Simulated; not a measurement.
# S, PBE: a self-consistent calculation at fixed positions

Program: an electronic-structure code (development build), plane waves with its own PAW datasets. The system is an isolated atom, molecule or cluster in a periodic box.

## Input

Lengths are in Å, energies in eV and positions fractional. Keys for the starting density, mixing and convergence are left out.

```yaml
crystal:
  lattice:
    - [8.978606, 0.0, 0.0]
    - [0.0, 9.05216, 0.0]
    - [0.0, 0.0, 8.633236]
  atoms:
    - { symbol: S, position: [0.5, 0.5, 0.5], spin: 2.0 }
kpoints:
  mp_grid: { grid: [1, 1, 1], shift: [0.0, 0.0, 0.0] }
magnetization:
  spin_polarized: true
scf:
  occupations: { method: methfessel_paxton, width: 0.0525 }
hamiltonian:
  pseudopotentials: { kind: paw }
  xc: pbe
basis:
  ecutwfc: 420
```

## Result

- Free energy: -899.0003 eV per cell, -899.0003 eV per atom (its zero depends on the PAW datasets)
- Energy extrapolated to zero smearing: -899.0003 eV per cell
- Valence electrons: 6
- k-points at the start of the run: 1 (the crystal's symmetry wasn't imposed)
- Spin: collinear
- Total spin moment of the cell: about 2.0 μB

Electrons near each atom are the smooth valence density's integral over a sphere (radii in Å: S 1.32). The spheres may overlap, only waves up to 11 Å⁻¹ are summed, and the values aren't ionic charges. The spin moments are the program's own, from other spheres that don't overlap.

| Atom | Electrons | Spin moment, μB |
|---|---|---|
| S 1 | 4.71 | 2.00 |

Long-wave Fourier components of the smooth valence density, as its integral over the cell times exp(-iG·r), in electrons:

| h k l | d, Å | Re | Im |
|---|---|---|---|
| 0 1 0 | 9.052 | -5.42 | 0.00 |
| 1 0 0 | 8.979 | -5.41 | 0.00 |
| 0 0 1 | 8.633 | -5.38 | 0.00 |
| 1 1 0 | 6.375 | 4.81 | 0.00 |
| 1 -1 0 | 6.375 | 4.98 | 0.00 |
| 0 1 1 | 6.247 | 4.94 | 0.00 |
| 0 1 -1 | 6.247 | 4.79 | 0.00 |
| 1 0 1 | 6.223 | 4.93 | 0.00 |
| 1 0 -1 | 6.223 | 4.80 | 0.00 |
| 1 1 1 | 5.128 | -4.46 | 0.00 |
| 1 1 -1 | 5.128 | -4.20 | 0.00 |
| 1 -1 1 | 5.128 | -4.47 | 0.00 |
| 1 -1 -1 | 5.128 | -4.48 | 0.00 |
| 0 2 0 | 4.526 | 4.02 | 0.00 |

This state isn't known to be the ground state.
